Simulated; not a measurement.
# Ta2O7K2Sr, PBE: a self-consistent calculation at fixed positions

Program: an electronic-structure code (development build), plane waves with its own PAW datasets. The cell matches entry 7221278 of the Crystallography Open Database, at 0.988 times its volume per atom.

## Input

Lengths are in Å, energies in eV and positions fractional. Keys for the starting density, mixing and convergence are left out.

```yaml
crystal:
  lattice:
    - [0.0, 3.969709, 0.0]
    - [3.969709, 0.0, 0.0]
    - [1.984855, 1.984855, -10.848527]
  atoms:
    - { symbol: Ta, position: [0.40372, 0.40372, 0.19256] }
    - { symbol: Ta, position: [0.59628, 0.59628, 0.80744] }
    - { symbol: O, position: [0.6798, 0.6798, 0.6404] }
    - { symbol: O, position: [0.3202, 0.3202, 0.3596] }
    - { symbol: O, position: [0.5, 0.5, 0.0] }
    - { symbol: O, position: [0.0862, 0.5862, 0.8276] }
    - { symbol: O, position: [0.5862, 0.0862, 0.8276] }
    - { symbol: O, position: [0.9138, 0.4138, 0.1724] }
    - { symbol: O, position: [0.4138, 0.9138, 0.1724] }
    - { symbol: K, position: [0.1934, 0.1934, 0.6132] }
    - { symbol: K, position: [0.8066, 0.8066, 0.3868] }
    - { symbol: Sr, position: [0.0, 0.0, 0.0] }
kpoints:
  mp_grid: { grid: [5, 5, 2], shift: [0.5, 0.5, 0.0] }
magnetization:
  spin_polarized: false
scf:
  occupations: { method: fermi_dirac }
  lower_state_search: "off"
hamiltonian:
  pseudopotentials: { kind: paw }
  xc: pbe
basis:
  ecutwfc: 420
```

## Result

- Free energy: -30471.7735 eV per cell, -2539.3145 eV per atom (its zero depends on the PAW datasets)
- Energy extrapolated to zero smearing: -30471.7735 eV per cell
- Valence electrons: 96
- k-points at the start of the run: 18
- Spin: not polarised

Electrons near each atom are the smooth valence density's integral over a sphere (radii in Å: Ta 1.40, O 0.95, K 1.40, Sr 1.40). The spheres may overlap, only waves up to 11 Å⁻¹ are summed, and the values aren't ionic charges.

| Atom | Electrons |
|---|---|
| Ta 1 | 12.12 |
| Ta 2 | 12.12 |
| O 3 | 5.76 |
| O 4 | 5.76 |
| O 5 | 5.76 |
| O 6 | 5.80 |
| O 7 | 5.80 |
| O 8 | 5.80 |
| O 9 | 5.80 |
| K 10 | 7.87 |
| K 11 | 7.87 |
| Sr 12 | 8.06 |

Long-wave Fourier components of the smooth valence density, as its integral over the cell times exp(-iG·r), in electrons:

| h k l | d, Å | Re | Im |
|---|---|---|---|
| 0 0 1 | 10.848 | 14.5 | 0.00 |
| 0 0 2 | 5.424 | -14.6 | 0.00 |
| 0 1 0 | 3.905 | -12.8 | 0.00 |
| 0 1 1 | 3.905 | -12.8 | 0.00 |
| 1 0 0 | 3.905 | -12.8 | 0.00 |
| 1 0 1 | 3.905 | -12.8 | 0.00 |
| 0 0 3 | 3.616 | -7.51 | 0.00 |
| 0 1 2 | 3.480 | 3.74 | 0.00 |
| 0 1 -1 | 3.480 | 3.74 | 0.00 |
| 1 0 2 | 3.480 | 3.74 | 0.00 |
| 1 0 -1 | 3.480 | 3.74 | 0.00 |
| 0 1 3 | 2.929 | 14.9 | 0.00 |
| 0 1 -2 | 2.929 | 14.9 | 0.00 |
| 1 0 3 | 2.929 | 14.9 | 0.00 |

This state isn't known to be the ground state.
